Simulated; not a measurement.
# Se2ErRb, PBE: a self-consistent calculation at fixed positions

Program: an electronic-structure code (development build), plane waves with its own PAW datasets. The cell matches entry 4318777 of the Crystallography Open Database, at 0.987 times its volume per atom.

## Input

Lengths are in Å, energies in eV and positions fractional. Keys for the starting density, mixing and convergence are left out.

```yaml
crystal:
  lattice:
    - [4.13608, 0.0, 0.0]
    - [-2.06804, 3.581954, 0.0]
    - [0.0, -2.387966, 7.824581]
  atoms:
    - { symbol: Se, position: [0.2322, 0.4644, 0.6966] }
    - { symbol: Se, position: [0.7678, 0.5356, 0.3034] }
    - { symbol: Er, position: [0.5, 0.0, 0.5] }
    - { symbol: Rb, position: [0.0, 0.0, 0.0] }
kpoints:
  mp_grid: { grid: [5, 5, 3], shift: [0.0, 0.0, 0.0] }
magnetization:
  spin_polarized: false
scf:
  occupations: { method: fermi_dirac }
  lower_state_search: "off"
hamiltonian:
  pseudopotentials: { kind: paw }
  xc: pbe
basis:
  ecutwfc: 420
```

## Result

- Free energy: -26297.7487 eV per cell, -6574.4372 eV per atom (its zero depends on the PAW datasets)
- Energy extrapolated to zero smearing: -26297.4641 eV per cell
- Valence electrons: 63
- k-points at the start of the run: 24
- Spin: not polarised

Electrons near each atom are the smooth valence density's integral over a sphere (radii in Å: Se 1.40, Er 1.40, Rb 1.40). The spheres may overlap, only waves up to 11 Å⁻¹ are summed, and the values aren't ionic charges.

| Atom | Electrons |
|---|---|
| Se 1 | 15.09 |
| Se 2 | 15.09 |
| Er 3 | 19.96 |
| Rb 4 | 7.49 |

Long-wave Fourier components of the smooth valence density, as its integral over the cell times exp(-iG·r), in electrons:

| h k l | d, Å | Re | Im |
|---|---|---|---|
| 0 0 1 | 7.825 | -22.5 | 0.00 |
| 0 0 2 | 3.912 | 2.29 | 0.00 |
| 1 0 0 | 3.541 | -8.18 | 0.00 |
| 1 -1 0 | 3.541 | -8.18 | 0.00 |
| 0 1 -1 | 3.541 | -8.18 | 0.00 |
| 0 1 0 | 3.426 | -2.58 | 0.00 |
| 1 0 -1 | 3.426 | -2.58 | 0.00 |
| 1 -1 1 | 3.426 | -2.58 | 0.00 |
| 0 1 -2 | 3.057 | 38.9 | 0.00 |
| 1 0 1 | 3.057 | 38.9 | 0.00 |
| 1 -1 -1 | 3.057 | 38.9 | 0.00 |
| 0 1 1 | 2.848 | 1.05 | 0.00 |
| 1 0 -2 | 2.848 | 1.05 | 0.00 |
| 1 -1 2 | 2.848 | 1.05 | 0.00 |

This state isn't known to be the ground state.
